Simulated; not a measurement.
# Ag2Ga2S4, r2SCAN: a self-consistent calculation at fixed positions

Program: an electronic-structure code (development build), plane waves with its own PAW datasets. The cell is a known structure type with other elements put in, at an estimated volume. It was generated, and needn't be a real material.

## Input

Lengths are in Å, energies in eV and positions fractional. Keys for the starting density, mixing and convergence are left out.

```yaml
crystal:
  lattice:
    - [0.0, 5.694187, 0.0]
    - [5.694187, 0.0, 0.0]
    - [2.847094, 2.847094, -5.186067]
  atoms:
    - { symbol: Ag, position: [0.0, 0.0, 0.0] }
    - { symbol: Ag, position: [0.75, 0.25, 0.5] }
    - { symbol: Ga, position: [0.5, 0.5, 0.0] }
    - { symbol: Ga, position: [0.25, 0.75, 0.5] }
    - { symbol: S, position: [0.375, 0.395, 0.75] }
    - { symbol: S, position: [0.605, 0.125, 0.25] }
    - { symbol: S, position: [0.875, 0.855, 0.75] }
    - { symbol: S, position: [0.145, 0.625, 0.25] }
kpoints:
  mp_grid: { grid: [4, 4, 4], shift: [0.0, 0.0, 0.0] }
magnetization:
  spin_polarized: false
scf:
  occupations: { method: methfessel_paxton, width: 0.1165 }
  lower_state_search: "off"
hamiltonian:
  pseudopotentials: { kind: paw }
  xc: r2scan
basis:
  ecutwfc: 500
```

## Result

- Free energy: -26416.5196 eV per cell, -3302.0650 eV per atom (its zero depends on the PAW datasets)
- Energy extrapolated to zero smearing: -26416.5196 eV per cell
- Valence electrons: 88
- k-points at the start of the run: 13
- Spin: not polarised

Electrons near each atom are the smooth valence density's integral over a sphere (radii in Å: Ag 1.40, Ga 1.40, S 1.32). The spheres may overlap, only waves up to 11 Å⁻¹ are summed, and the values aren't ionic charges.

| Atom | Electrons |
|---|---|
| Ag 1 | 18.20 |
| Ag 2 | 18.20 |
| Ga 3 | 12.16 |
| Ga 4 | 12.16 |
| S 5 | 5.47 |
| S 6 | 5.47 |
| S 7 | 5.47 |
| S 8 | 5.47 |

Long-wave Fourier components of the smooth valence density, as its integral over the cell times exp(-iG·r), in electrons:

| h k l | d, Å | Re | Im |
|---|---|---|---|
| 0 1 0 | 4.992 | 4.37 | -4.37 |
| 0 1 1 | 4.992 | 4.37 | 4.37 |
| 1 0 0 | 4.992 | 4.37 | 4.37 |
| 1 0 1 | 4.992 | 4.37 | -4.37 |
| 1 -1 1 | 3.180 | 44.9 | 11.5 |
| 1 -1 -1 | 3.180 | 44.9 | -11.5 |
| 1 1 0 | 3.180 | 44.9 | 11.5 |
| 1 1 2 | 3.180 | 44.9 | -11.5 |
| 0 1 2 | 2.955 | 4.11 | -4.11 |
| 0 1 -1 | 2.955 | 4.11 | 4.11 |
| 1 0 2 | 2.955 | 4.11 | 4.11 |
| 1 0 -1 | 2.955 | 4.11 | -4.11 |
| 0 2 1 | 2.847 | 32.5 | 0.00 |
| 2 0 1 | 2.847 | 32.5 | 0.00 |

This state isn't known to be the ground state.
